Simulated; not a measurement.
# O2Ge2Br6, a composed functional: a self-consistent calculation at fixed positions

Program: an electronic-structure code (development build), plane waves with its own PAW datasets. The cell is a known structure type with other elements put in, at an estimated volume. It was generated, and needn't be a real material.

## Input

Lengths are in Å, energies in eV and positions fractional. Keys for the starting density, mixing and convergence are left out.

```yaml
crystal:
  lattice:
    - [0.0, 3.767336, 0.0]
    - [8.229065, -1.883668, 0.0]
    - [3.646949, 0.0, -8.319827]
  atoms:
    - { symbol: O, position: [0.731, 0.462, 0.579] }
    - { symbol: O, position: [0.269, 0.538, 0.421] }
    - { symbol: Ge, position: [0.196, 0.392, 0.6849] }
    - { symbol: Ge, position: [0.804, 0.608, 0.3151] }
    - { symbol: Br, position: [0.33, 0.66, 0.7505] }
    - { symbol: Br, position: [0.67, 0.34, 0.2495] }
    - { symbol: Br, position: [0.6169, 0.2338, 0.9341] }
    - { symbol: Br, position: [0.3831, 0.7662, 0.0659] }
    - { symbol: Br, position: [0.0479, 0.0958, 0.6497] }
    - { symbol: Br, position: [0.9521, 0.9042, 0.3503] }
kpoints:
  mp_grid: { grid: [5, 3, 2], shift: [0.5, 0.0, 0.5] }
magnetization:
  spin_polarized: false
scf:
  occupations: { method: fermi_dirac }
  lower_state_search: "off"
hamiltonian:
  pseudopotentials: { kind: paw }
  xc: { exchange: r2scan, correlation: pbe }
basis:
  ecutwfc: 500
```

## Result

- Free energy: -26493.6840 eV per cell, -2649.3684 eV per atom (its zero depends on the PAW datasets)
- Energy extrapolated to zero smearing: -26493.4924 eV per cell
- Valence electrons: 82
- k-points at the start of the run: 15
- Spin: not polarised

Electrons near each atom are the smooth valence density's integral over a sphere (radii in Å: O 0.95, Ge 1.40, Br 1.40). The spheres may overlap, only waves up to 11 Å⁻¹ are summed, and the values aren't ionic charges.

| Atom | Electrons |
|---|---|
| O 1 | 5.59 |
| O 2 | 5.59 |
| Ge 3 | 12.67 |
| Ge 4 | 12.67 |
| Br 5 | 5.95 |
| Br 6 | 5.95 |
| Br 7 | 5.94 |
| Br 8 | 5.94 |
| Br 9 | 5.93 |
| Br 10 | 5.93 |

Long-wave Fourier components of the smooth valence density, as its integral over the cell times exp(-iG·r), in electrons:

| h k l | d, Å | Re | Im |
|---|---|---|---|
| 0 0 1 | 8.320 | -16.5 | 0.00 |
| 0 1 0 | 7.537 | -26.4 | 0.00 |
| 0 1 1 | 7.208 | 29.0 | 0.00 |
| 0 1 -1 | 4.722 | -2.14 | 0.00 |
| 0 1 2 | 4.482 | -0.99 | 0.00 |
| 0 0 2 | 4.160 | -14.8 | 0.00 |
| 0 2 1 | 4.108 | -25.9 | 0.00 |
| 0 2 0 | 3.768 | 5.11 | 0.00 |
| 1 0 0 | 3.655 | 3.69 | 0.00 |
| 1 -1 0 | 3.655 | 3.69 | 0.00 |
| 0 2 2 | 3.604 | 12.0 | 0.00 |
| 1 0 1 | 3.473 | 8.43 | 0.00 |
| 1 -1 -1 | 3.473 | 8.43 | 0.00 |
| 1 0 -1 | 3.232 | -27.4 | 0.00 |

This state isn't known to be the ground state.
